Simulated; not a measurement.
# LuN, a composed functional +U: a self-consistent calculation at fixed positions

Program: an electronic-structure code (development build), plane waves with its own PAW datasets. The cell matches entry 9008670 of the Crystallography Open Database, at 1.000 times its volume per atom.

## Input

Lengths are in Å, energies in eV and positions fractional. Keys for the starting density, mixing and convergence are left out.

```yaml
crystal:
  lattice:
    - [0.0, 2.383381, 2.383381]
    - [2.383381, 0.0, 2.383381]
    - [2.383381, 2.383381, 0.0]
  atoms:
    - { symbol: Lu, position: [0.0, 0.0, 0.0] }
    - { symbol: "N", position: [0.5, 0.5, 0.5] }
kpoints:
  mp_grid: { grid: [6, 6, 6], shift: [0.0, 0.0, 0.0] }
magnetization:
  spin_polarized: false
scf:
  occupations: { method: fermi_dirac }
  lower_state_search: "off"
hamiltonian:
  pseudopotentials: { kind: paw }
  xc: { exchange: rpbe, correlation: lda }
  hubbard:
    projectors: all-electron-ortho-atomic
    sites: [{ species: Lu, l: f, u_eff: 3.18 }]
basis:
  ecutwfc: 420
```

## Result

- Free energy: -15222.9377 eV per cell, -7611.4689 eV per atom (its zero depends on the PAW datasets)
- Energy extrapolated to zero smearing: -15222.9364 eV per cell
- Valence electrons: 30
- k-points at the start of the run: 16
- Spin: not polarised

Electrons near each atom are the smooth valence density's integral over a sphere (radii in Å: Lu 1.40, N 1.02). The spheres may overlap, only waves up to 11 Å⁻¹ are summed, and the values aren't ionic charges.

| Atom | Electrons |
|---|---|
| Lu 1 | 23.11 |
| N 2 | 4.97 |

Eigenvalues of the Hubbard occupation matrices (for one spin):

- Lu 1 4f: 1.00 1.00 1.00 1.00 1.00 1.00 1.00

Long-wave Fourier components of the smooth valence density, as its integral over the cell times exp(-iG·r), in electrons:

| h k l | d, Å | Re | Im |
|---|---|---|---|
| 0 0 1 | 2.752 | 13.0 | 0.00 |
| 0 1 0 | 2.752 | 13.0 | 0.00 |
| 1 0 0 | 2.752 | 13.0 | 0.00 |
| 1 1 1 | 2.752 | 13.0 | 0.00 |
| 0 1 1 | 2.383 | 17.6 | 0.00 |
| 1 0 1 | 2.383 | 17.6 | 0.00 |
| 1 1 0 | 2.383 | 17.6 | 0.00 |
| 0 1 -1 | 1.685 | 11.6 | 0.00 |
| 1 0 -1 | 1.685 | 11.6 | 0.00 |
| 1 1 2 | 1.685 | 11.6 | 0.00 |
| 1 2 1 | 1.685 | 11.6 | 0.00 |
| 1 -1 0 | 1.685 | 11.6 | 0.00 |
| 2 1 1 | 1.685 | 11.6 | 0.00 |
| 0 1 2 | 1.437 | 7.10 | 0.00 |

This state isn't known to be the ground state.
